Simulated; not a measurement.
# Ba2Cl2Br2, PBE0: a self-consistent calculation at fixed positions

Program: an electronic-structure code (development build), plane waves with its own PAW datasets. The cell is a known structure type with other elements put in, at an estimated volume. It was generated, and needn't be a real material.

## Input

Lengths are in Å, energies in eV and positions fractional. Keys for the starting density, mixing and convergence are left out.

```yaml
crystal:
  lattice:
    - [4.892264, 0.0, 0.0]
    - [0.0, 4.892264, 0.0]
    - [0.0, 0.0, 7.962256]
  atoms:
    - { symbol: Ba, position: [0.0, 0.5, 0.175] }
    - { symbol: Ba, position: [0.5, 0.0, 0.825] }
    - { symbol: Cl, position: [0.0, 0.0, 0.0] }
    - { symbol: Cl, position: [0.5, 0.5, 0.0] }
    - { symbol: Br, position: [0.0, 0.5, 0.67] }
    - { symbol: Br, position: [0.5, 0.0, 0.33] }
kpoints:
  mp_grid: { grid: [2, 2, 1], shift: [0, 0, 0] }
magnetization:
  spin_polarized: false
scf:
  occupations: { method: fermi_dirac }
hamiltonian:
  pseudopotentials: { kind: paw }
  xc: pbe0
basis:
  ecutwfc: 420
```

## Result

The hybrid ran on the mesh above. Its free energy and density were then corrected to a 4×4×3 mesh, by adding the change that a PBE run showed between the two meshes.

- Free energy: -19650.8884 eV per cell, -3275.1481 eV per atom (its zero depends on the PAW datasets)
- Valence electrons: 48
- k-points at the start of the run: 3
- Spin: not polarised

Electrons near each atom are the smooth valence density's integral over a sphere (radii in Å: Ba 1.40, Cl 1.28, Br 1.40). The spheres may overlap, only waves up to 11 Å⁻¹ are summed, and the values aren't ionic charges.

| Atom | Electrons |
|---|---|
| Ba 1 | 7.40 |
| Ba 2 | 7.40 |
| Cl 3 | 6.41 |
| Cl 4 | 6.41 |
| Br 5 | 6.09 |
| Br 6 | 6.09 |

Long-wave Fourier components of the smooth valence density, as its integral over the cell times exp(-iG·r), in electrons:

| h k l | d, Å | Re | Im |
|---|---|---|---|
| 0 0 1 | 7.962 | 14.2 | 0.00 |
| 0 1 1 | 4.168 | 0.00 | 1.58 |
| 0 1 -1 | 4.168 | 0.00 | -1.58 |
| 1 0 1 | 4.168 | 0.00 | -1.58 |
| 1 0 -1 | 4.168 | 0.00 | 1.58 |
| 0 0 2 | 3.981 | -1.01 | 0.00 |
| 1 1 0 | 3.459 | -7.43 | 0.00 |
| 1 -1 0 | 3.459 | -7.43 | 0.00 |
| 1 1 1 | 3.173 | 7.30 | 0.00 |
| 1 1 -1 | 3.173 | 7.30 | 0.00 |
| 1 -1 1 | 3.173 | 7.30 | 0.00 |
| 1 -1 -1 | 3.173 | 7.30 | 0.00 |
| 0 1 2 | 3.088 | 0.00 | 11.1 |
| 0 1 -2 | 3.088 | 0.00 | -11.1 |

This state isn't known to be the ground state.
